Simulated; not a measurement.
# Sm3InFe, PBE: a self-consistent calculation at fixed positions

Program: an electronic-structure code (development build), plane waves with its own PAW datasets. The cell is a crystal's, with a point defect. It was generated, and needn't be a real material.

## Input

Lengths are in Å, energies in eV and positions fractional. Keys for the starting density, mixing and convergence are left out.

```yaml
crystal:
  lattice:
    - [5.037478, -0.096066, 0.094801]
    - [-0.096066, 5.07113, -0.045215]
    - [0.094801, -0.045215, 5.211326]
  atoms:
    - { symbol: Sm, position: [0.941532, 0.542459, 0.535546] }
    - { symbol: Sm, position: [0.510532, 0.972766, 0.524142] }
    - { symbol: Sm, position: [0.541882, 0.469241, 5.5e-05] }
    - { symbol: In, position: [0.015486, 0.064579, 0.008616] }
    - { symbol: Fe, position: [0.436637, 0.967368, 0.996635] }
kpoints:
  mp_grid: { grid: [4, 4, 4], shift: [0.0, 0.0, 0.0] }
magnetization:
  spin_polarized: false
scf:
  occupations: { method: fermi_dirac }
  lower_state_search: "off"
hamiltonian:
  pseudopotentials: { kind: paw }
  xc: pbe
basis:
  ecutwfc: 420
```

## Result

- Free energy: -34797.8915 eV per cell, -6959.5783 eV per atom (its zero depends on the PAW datasets)
- Energy extrapolated to zero smearing: -34796.8499 eV per cell
- Valence electrons: 77
- k-points at the start of the run: 36
- Spin: not polarised

Electrons near each atom are the smooth valence density's integral over a sphere (radii in Å: Sm 1.40, In 1.40, Fe 1.40). The spheres may overlap, only waves up to 11 Å⁻¹ are summed, and the values aren't ionic charges.

| Atom | Electrons |
|---|---|
| Sm 1 | 13.74 |
| Sm 2 | 13.89 |
| Sm 3 | 13.92 |
| In 4 | 11.71 |
| Fe 5 | 16.17 |

Long-wave Fourier components of the smooth valence density, as its integral over the cell times exp(-iG·r), in electrons:

| h k l | d, Å | Re | Im |
|---|---|---|---|
| 0 0 1 | 5.208 | 12.8 | 4.47 |
| 0 1 0 | 5.068 | 11.6 | 1.73 |
| 1 0 0 | 5.032 | -15.5 | 2.04 |
| 1 0 1 | 3.687 | -12.9 | -7.62 |
| 0 1 -1 | 3.663 | 11.3 | -6.41 |
| 1 -1 0 | 3.640 | -13.0 | -7.90 |
| 0 1 1 | 3.602 | 9.05 | -8.00 |
| 1 0 -1 | 3.555 | -11.0 | -7.09 |
| 1 1 0 | 3.506 | -12.5 | -14.0 |
| 1 -1 1 | 3.038 | 20.0 | -4.27 |
| 1 -1 -1 | 2.931 | 17.2 | 2.62 |
| 1 1 1 | 2.927 | 22.3 | -12.6 |
| 1 1 -1 | 2.889 | 21.4 | -5.13 |
| 0 0 2 | 2.604 | 38.2 | -5.71 |

This state isn't known to be the ground state.
